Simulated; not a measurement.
# Pr3YbGe4Mg2, LDA: a self-consistent calculation at fixed positions

Program: an electronic-structure code (development build), plane waves with its own PAW datasets. The cell is a crystal's, with a point defect. It was generated, and needn't be a real material.

## Input

Lengths are in Å, energies in eV and positions fractional. Keys for the starting density, mixing and convergence are left out.

```yaml
crystal:
  lattice:
    - [7.467742, 0.003043, -0.015587]
    - [0.003043, 7.473512, -0.02837]
    - [-0.009181, -0.016709, 4.376635]
  atoms:
    - { symbol: Pr, position: [0.19062, 0.660921, 0.553658] }
    - { symbol: Pr, position: [0.325479, 0.185015, 0.487522] }
    - { symbol: Pr, position: [0.839852, 0.356849, 0.518982] }
    - { symbol: Yb, position: [0.688168, 0.836886, 0.464261] }
    - { symbol: Ge, position: [0.351294, 0.861898, 0.030138] }
    - { symbol: Ge, position: [0.125506, 0.396109, 0.01439] }
    - { symbol: Ge, position: [0.632991, 0.12585, 0.045429] }
    - { symbol: Ge, position: [0.879367, 0.644433, 0.978165] }
    - { symbol: Mg, position: [0.994754, 0.984684, 0.056363] }
    - { symbol: Mg, position: [0.499197, 0.518469, 0.988546] }
kpoints:
  mp_grid: { grid: [3, 3, 4], shift: [0.0, 0.0, 0.0] }
magnetization:
  spin_polarized: false
scf:
  occupations: { method: fermi_dirac }
  lower_state_search: "off"
hamiltonian:
  pseudopotentials: { kind: paw }
  xc: lda
basis:
  ecutwfc: 420
```

## Result

- Free energy: -54487.5201 eV per cell, -5448.7520 eV per atom (its zero depends on the PAW datasets)
- Energy extrapolated to zero smearing: -54486.7902 eV per cell
- Valence electrons: 139
- k-points at the start of the run: 19
- Spin: not polarised

Electrons near each atom are the smooth valence density's integral over a sphere (radii in Å: Pr 1.40, Yb 1.40, Ge 1.40, Mg 1.40). The spheres may overlap, only waves up to 11 Å⁻¹ are summed, and the values aren't ionic charges.

| Atom | Electrons |
|---|---|
| Pr 1 | 10.50 |
| Pr 2 | 10.40 |
| Pr 3 | 10.44 |
| Yb 4 | 22.03 |
| Ge 5 | 12.97 |
| Ge 6 | 13.08 |
| Ge 7 | 12.91 |
| Ge 8 | 13.09 |
| Mg 9 | 8.93 |
| Mg 10 | 8.91 |

Long-wave Fourier components of the smooth valence density, as its integral over the cell times exp(-iG·r), in electrons:

| h k l | d, Å | Re | Im |
|---|---|---|---|
| 0 1 0 | 7.473 | 2.36 | 14.6 |
| 1 0 0 | 7.468 | -1.33 | 8.87 |
| 1 1 0 | 5.285 | -24.7 | 6.51 |
| 1 -1 0 | 5.280 | -8.19 | 10.2 |
| 0 0 1 | 4.377 | 17.4 | -8.39 |
| 0 1 -1 | 3.789 | -4.83 | 6.64 |
| 1 0 -1 | 3.783 | 1.52 | -14.4 |
| 1 0 1 | 3.769 | 9.25 | -7.16 |
| 0 1 1 | 3.764 | -6.10 | -15.7 |
| 0 2 0 | 3.737 | -4.77 | 11.0 |
| 2 0 0 | 3.734 | -14.1 | -5.17 |
| 1 1 -1 | 3.385 | 13.5 | -1.72 |
| 1 -1 1 | 3.374 | -3.33 | -11.5 |
| 1 -1 -1 | 3.366 | -12.4 | -6.45 |

This state isn't known to be the ground state.
